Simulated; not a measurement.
# Pd3Cm, HSE06: a self-consistent calculation at fixed positions

Program: an electronic-structure code (development build), plane waves with its own PAW datasets. The cell matches entry 1524326 of the Crystallography Open Database, at 1.027 times its volume per atom.

## Input

Lengths are in Å, energies in eV and positions fractional. Keys for the starting density, mixing and convergence are left out.

```yaml
crystal:
  lattice:
    - [4.18414, 0.0, 0.0]
    - [0.0, 4.18414, 0.0]
    - [0.0, 0.0, 4.18414]
  atoms:
    - { symbol: Pd, position: [0.0, 0.5, 0.5], spin: 1.0 }
    - { symbol: Pd, position: [0.5, 0.0, 0.5], spin: -1.0 }
    - { symbol: Pd, position: [0.5, 0.5, 0.0], spin: -1.0 }
    - { symbol: Cm, position: [0.0, 0.0, 0.0], spin: -7.0 }
kpoints:
  mp_grid: { grid: [3, 3, 3], shift: [0, 0, 0] }
magnetization:
  spin_polarized: true
scf:
  occupations: { method: fermi_dirac }
hamiltonian:
  pseudopotentials: { kind: paw }
  xc: hse06
basis:
  ecutwfc: 420
```

## Result

The hybrid ran on the mesh above. Its free energy and density were then corrected to a 4×4×4 mesh, by adding the change that a PBE run showed between the two meshes.

- Free energy: -37121.7043 eV per cell, -9280.4261 eV per atom (its zero depends on the PAW datasets)
- Valence electrons: 72
- k-points at the start of the run: 6
- Spin: collinear
- Total spin moment of the cell: about -7.2 μB

Electrons near each atom are the smooth valence density's integral over a sphere (radii in Å: Pd 1.40, Cm 1.40). The spheres may overlap, only waves up to 11 Å⁻¹ are summed, and the values aren't ionic charges. The spin moments are the program's own, from other spheres that don't overlap.

| Atom | Electrons | Spin moment, μB |
|---|---|---|
| Pd 1 | 17.35 | 0.00 |
| Pd 2 | 17.35 | 0.00 |
| Pd 3 | 17.35 | 0.00 |
| Cm 4 | 15.42 | -6.82 |

Long-wave Fourier components of the smooth valence density, as its integral over the cell times exp(-iG·r), in electrons:

| h k l | d, Å | Re | Im |
|---|---|---|---|
| 0 0 1 | 4.184 | -1.82 | 0.00 |
| 0 1 0 | 4.184 | -1.82 | 0.00 |
| 1 0 0 | 4.184 | -1.82 | 0.00 |
| 0 1 1 | 2.959 | -2.15 | 0.00 |
| 0 1 -1 | 2.959 | -2.15 | 0.00 |
| 1 0 1 | 2.959 | -2.15 | 0.00 |
| 1 0 -1 | 2.959 | -2.15 | 0.00 |
| 1 1 0 | 2.959 | -2.15 | 0.00 |
| 1 -1 0 | 2.959 | -2.15 | 0.00 |
| 1 1 1 | 2.416 | 35.9 | 0.00 |
| 1 1 -1 | 2.416 | 35.9 | 0.00 |
| 1 -1 1 | 2.416 | 35.9 | 0.00 |
| 1 -1 -1 | 2.416 | 35.9 | 0.00 |
| 0 0 2 | 2.092 | 29.7 | 0.00 |

This state isn't known to be the ground state. An open f shell has many self-consistent states, and a run often ends in a higher one.
